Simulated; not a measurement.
# YNb6Ge6, PBEsol: a self-consistent calculation at fixed positions

Program: an electronic-structure code (development build), plane waves with its own PAW datasets. The cell is a known structure type with other elements put in, at an estimated volume. It was generated, and needn't be a real material.

## Input

Lengths are in Å, energies in eV and positions fractional. Keys for the starting density, mixing and convergence are left out.

```yaml
crystal:
  lattice:
    - [2.722565, 4.715618, 0.0]
    - [-2.722565, 4.715618, 0.0]
    - [0.0, 0.0, 8.996899]
  atoms:
    - { symbol: "Y", position: [0.0, 0.0, 0.5] }
    - { symbol: Nb, position: [0.5, 0.5, 0.25074] }
    - { symbol: Nb, position: [0.5, 0.0, 0.25074] }
    - { symbol: Nb, position: [0.0, 0.5, 0.25074] }
    - { symbol: Nb, position: [0.0, 0.5, 0.74926] }
    - { symbol: Nb, position: [0.5, 0.0, 0.74926] }
    - { symbol: Nb, position: [0.5, 0.5, 0.74926] }
    - { symbol: Ge, position: [0.0, 0.0, 0.17046] }
    - { symbol: Ge, position: [0.0, 0.0, 0.82954] }
    - { symbol: Ge, position: [0.6667, 0.6666, 0.0] }
    - { symbol: Ge, position: [0.3334, 0.3333, 0.0] }
    - { symbol: Ge, position: [0.6667, 0.6666, 0.5] }
    - { symbol: Ge, position: [0.3334, 0.3333, 0.5] }
kpoints:
  mp_grid: { grid: [4, 4, 2], shift: [0.0, 0.0, 0.5] }
magnetization:
  spin_polarized: false
scf:
  occupations: { method: fermi_dirac }
  lower_state_search: "off"
hamiltonian:
  pseudopotentials: { kind: paw }
  xc: pbesol
basis:
  ecutwfc: 420
```

## Result

- Free energy: -56294.7507 eV per cell, -4330.3654 eV per atom (its zero depends on the PAW datasets)
- Energy extrapolated to zero smearing: -56294.6783 eV per cell
- Valence electrons: 173
- k-points at the start of the run: 7
- Spin: not polarised

Electrons near each atom are the smooth valence density's integral over a sphere (radii in Å: Y 1.40, Nb 1.40, Ge 1.40). The spheres may overlap, only waves up to 11 Å⁻¹ are summed, and the values aren't ionic charges.

| Atom | Electrons |
|---|---|
| Y 1 | 9.00 |
| Nb 2 | 11.62 |
| Nb 3 | 11.62 |
| Nb 4 | 11.62 |
| Nb 5 | 11.62 |
| Nb 6 | 11.62 |
| Nb 7 | 11.62 |
| Ge 8 | 13.05 |
| Ge 9 | 13.05 |
| Ge 10 | 13.13 |
| Ge 11 | 13.13 |
| Ge 12 | 13.34 |
| Ge 13 | 13.34 |

Long-wave Fourier components of the smooth valence density, as its integral over the cell times exp(-iG·r), in electrons:

| h k l | d, Å | Re | Im |
|---|---|---|---|
| 0 0 1 | 8.997 | 2.47 | 0.00 |
| 0 1 0 | 4.716 | -11.7 | -0.01 |
| 1 0 0 | 4.716 | -11.7 | 0.01 |
| 1 1 0 | 4.716 | -11.7 | 0.00 |
| 0 0 2 | 4.498 | -15.8 | 0.00 |
| 0 1 1 | 4.177 | 3.74 | 0.00 |
| 0 1 -1 | 4.177 | 3.74 | 0.00 |
| 1 0 1 | 4.177 | 3.74 | 0.00 |
| 1 0 -1 | 4.177 | 3.74 | 0.00 |
| 1 1 1 | 4.177 | 3.74 | 0.00 |
| 1 1 -1 | 4.177 | 3.74 | 0.00 |
| 0 1 2 | 3.255 | -10.6 | -0.01 |
| 0 1 -2 | 3.255 | -10.6 | -0.01 |
| 1 0 2 | 3.255 | -10.6 | 0.01 |

This state isn't known to be the ground state.
